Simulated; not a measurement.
# CeSb, PBE: a self-consistent calculation at fixed positions

Program: an electronic-structure code (development build), plane waves with its own PAW datasets. The cell is a known structure type with other elements put in, then strained and with its atoms displaced. It was generated, and needn't be a real material.

## Input

Lengths are in Å, energies in eV and positions fractional. Keys for the starting density, mixing and convergence are left out.

```yaml
crystal:
  lattice:
    - [-0.010886, 2.89035, 2.855225]
    - [2.974867, -7.9e-05, 2.844418]
    - [3.025046, 2.929722, -0.050258]
  atoms:
    - { symbol: Ce, position: [0.017068, 0.98498, 0.984879] }
    - { symbol: Sb, position: [0.47729, 0.529599, 0.464393] }
kpoints:
  mp_grid: { grid: [5, 5, 5], shift: [0.5, 0.5, 0.5] }
magnetization:
  spin_polarized: false
scf:
  occupations: { method: fermi_dirac }
  lower_state_search: "off"
hamiltonian:
  pseudopotentials: { kind: paw }
  xc: pbe
basis:
  ecutwfc: 420
```

## Result

- Free energy: -13061.1821 eV per cell, -6530.5910 eV per atom (its zero depends on the PAW datasets)
- Energy extrapolated to zero smearing: -13061.1079 eV per cell
- Valence electrons: 27
- k-points at the start of the run: 63
- Spin: not polarised

Electrons near each atom are the smooth valence density's integral over a sphere (radii in Å: Ce 1.40, Sb 1.40). The spheres may overlap, only waves up to 11 Å⁻¹ are summed, and the values aren't ionic charges.

| Atom | Electrons |
|---|---|
| Ce 1 | 9.56 |
| Sb 2 | 13.54 |

Long-wave Fourier components of the smooth valence density, as its integral over the cell times exp(-iG·r), in electrons:

| h k l | d, Å | Re | Im |
|---|---|---|---|
| 0 0 1 | 3.435 | -4.08 | -1.68 |
| 1 0 0 | 3.374 | -4.25 | -1.99 |
| 0 1 0 | 3.359 | -4.17 | 2.33 |
| 1 1 1 | 3.357 | -4.17 | -1.31 |
| 0 1 1 | 3.005 | 13.4 | 1.19 |
| 1 0 1 | 2.910 | 12.4 | 3.07 |
| 1 1 0 | 2.874 | 12.7 | -0.43 |
| 1 1 2 | 2.104 | 7.51 | 2.76 |
| 1 0 -1 | 2.099 | 7.94 | -0.87 |
| 1 -1 0 | 2.077 | 7.49 | 1.62 |
| 0 1 -1 | 2.059 | 7.20 | -2.40 |
| 1 2 1 | 2.056 | 7.69 | 0.26 |
| 2 1 1 | 2.031 | 7.21 | 1.84 |
| 0 1 2 | 1.819 | -4.10 | -1.10 |

This state isn't known to be the ground state.
